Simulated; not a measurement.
# Na2O6C2H4, LDA: a self-consistent calculation at fixed positions

Program: an electronic-structure code (development build), plane waves with its own PAW datasets. The cell is a known structure type with other elements put in, then strained and with its atoms displaced. It was generated, and needn't be a real material.

## Input

Lengths are in Å, energies in eV and positions fractional. Keys for the starting density, mixing and convergence are left out.

```yaml
crystal:
  lattice:
    - [3.333612, -0.010207, 0.001777]
    - [-0.018608, 6.087542, 0.012793]
    - [-1.513213, 0.019923, 7.290007]
  atoms:
    - { symbol: Na, position: [0.508557, 0.503042, 0.500968] }
    - { symbol: Na, position: [0.506868, 0.997476, 0.505944] }
    - { symbol: O, position: [0.105186, 0.750903, 0.434072] }
    - { symbol: O, position: [0.888686, 0.259594, 0.560861] }
    - { symbol: O, position: [0.414063, 0.438048, 0.226615] }
    - { symbol: O, position: [0.577158, 0.934861, 0.76783] }
    - { symbol: O, position: [0.566313, 0.556366, 0.773039] }
    - { symbol: O, position: [0.425587, 0.063755, 0.230689] }
    - { symbol: C, position: [0.424708, 0.257153, 0.154337] }
    - { symbol: C, position: [0.599846, 0.741527, 0.858889] }
    - { symbol: H, position: [0.399968, 0.242109, 0.004013] }
    - { symbol: H, position: [0.599769, 0.760828, 0.995886] }
    - { symbol: H, position: [0.054019, 0.752056, 0.32005] }
    - { symbol: H, position: [0.943261, 0.251178, 0.678618] }
kpoints:
  mp_grid: { grid: [6, 3, 3], shift: [0.0, 0.5, 0.5] }
magnetization:
  spin_polarized: false
scf:
  occupations: { method: fermi_dirac }
  lower_state_search: "off"
hamiltonian:
  pseudopotentials: { kind: paw }
  xc: lda
basis:
  ecutwfc: 420
```

## Result

- Free energy: -6806.1740 eV per cell, -486.1553 eV per atom (its zero depends on the PAW datasets)
- Energy extrapolated to zero smearing: -6805.9856 eV per cell
- Valence electrons: 66
- k-points at the start of the run: 28
- Spin: not polarised

Electrons near each atom are the smooth valence density's integral over a sphere (radii in Å: Na 1.40, O 0.95, C 1.06, H 0.66). The spheres may overlap, only waves up to 11 Å⁻¹ are summed, and the values aren't ionic charges.

| Atom | Electrons |
|---|---|
| Na 1 | 9.22 |
| Na 2 | 9.21 |
| O 3 | 5.85 |
| O 4 | 5.83 |
| O 5 | 5.92 |
| O 6 | 5.74 |
| O 7 | 5.81 |
| O 8 | 5.79 |
| C 9 | 5.46 |
| C 10 | 5.14 |
| H 11 | 0.80 |
| H 12 | 0.93 |
| H 13 | 1.48 |
| H 14 | 1.38 |

Long-wave Fourier components of the smooth valence density, as its integral over the cell times exp(-iG·r), in electrons:

| h k l | d, Å | Re | Im |
|---|---|---|---|
| 0 0 1 | 7.291 | -19.2 | 0.03 |
| 0 1 0 | 6.087 | -0.66 | 0.18 |
| 0 1 1 | 4.683 | -7.38 | -0.05 |
| 0 1 -1 | 4.663 | 7.15 | -0.05 |
| 0 0 2 | 3.645 | 1.83 | -0.42 |
| 1 0 0 | 3.264 | -26.9 | 0.69 |
| 1 0 -1 | 3.234 | 14.0 | -0.21 |
| 0 1 2 | 3.133 | -13.6 | 0.20 |
| 0 1 -2 | 3.122 | 13.3 | 0.79 |
| 0 2 0 | 3.044 | 10.8 | 0.86 |
| 1 -1 0 | 2.883 | -0.03 | 0.16 |
| 1 1 0 | 2.871 | 0.12 | 0.26 |
| 1 -1 -1 | 2.864 | 19.7 | 0.14 |
| 1 1 -1 | 2.848 | -19.1 | 0.41 |

This state isn't known to be the ground state.
